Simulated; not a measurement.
# SmRh2Ga2, PBE: a self-consistent calculation at fixed positions

Program: an electronic-structure code (development build), plane waves with its own PAW datasets. The cell is a known structure type with other elements put in, then strained and with its atoms displaced. It was generated, and needn't be a real material.

## Input

Lengths are in Å, energies in eV and positions fractional. Keys for the starting density, mixing and convergence are left out.

```yaml
crystal:
  lattice:
    - [-0.035665, 4.094231, 0.093866]
    - [4.215916, -0.035665, 0.155146]
    - [1.898557, 1.913381, -5.166135]
  atoms:
    - { symbol: Sm, position: [0.009896, 0.98392, 0.012734] }
    - { symbol: Rh, position: [0.791269, 0.276728, 0.486809] }
    - { symbol: Rh, position: [0.223842, 0.780634, 0.479534] }
    - { symbol: Ga, position: [0.377373, 0.401373, 0.200274] }
    - { symbol: Ga, position: [0.63944, 0.56905, 0.728454] }
kpoints:
  mp_grid: { grid: [5, 5, 4], shift: [0.0, 0.5, 0.5] }
magnetization:
  spin_polarized: false
scf:
  occupations: { method: fermi_dirac }
  lower_state_search: "off"
hamiltonian:
  pseudopotentials: { kind: paw }
  xc: pbe
basis:
  ecutwfc: 420
```

## Result

- Free energy: -28614.2017 eV per cell, -5722.8403 eV per atom (its zero depends on the PAW datasets)
- Energy extrapolated to zero smearing: -28613.7795 eV per cell
- Valence electrons: 76
- k-points at the start of the run: 50
- Spin: not polarised

Electrons near each atom are the smooth valence density's integral over a sphere (radii in Å: Sm 1.40, Rh 1.40, Ga 1.40). The spheres may overlap, only waves up to 11 Å⁻¹ are summed, and the values aren't ionic charges.

| Atom | Electrons |
|---|---|
| Sm 1 | 13.69 |
| Rh 2 | 16.53 |
| Rh 3 | 16.34 |
| Ga 4 | 12.43 |
| Ga 5 | 12.82 |

Long-wave Fourier components of the smooth valence density, as its integral over the cell times exp(-iG·r), in electrons:

| h k l | d, Å | Re | Im |
|---|---|---|---|
| 0 0 1 | 5.276 | -14.3 | -3.65 |
| 0 1 0 | 4.011 | -6.75 | -0.64 |
| 1 0 0 | 3.874 | 2.11 | -0.19 |
| 0 1 1 | 3.813 | -0.32 | -3.46 |
| 1 0 1 | 3.756 | -11.3 | -4.58 |
| 1 -1 0 | 2.962 | 5.01 | -6.68 |
| 1 1 1 | 2.904 | 5.26 | 6.78 |
| 0 1 -1 | 2.802 | 14.6 | 0.69 |
| 1 0 -1 | 2.729 | 15.3 | -2.47 |
| 1 1 0 | 2.639 | 29.3 | -3.78 |
| 0 0 2 | 2.638 | 10.9 | -4.46 |
| 1 0 2 | 2.609 | 20.3 | 2.60 |
| 0 1 2 | 2.606 | 17.6 | 6.10 |
| 1 -1 1 | 2.603 | 31.1 | 3.04 |

This state isn't known to be the ground state.
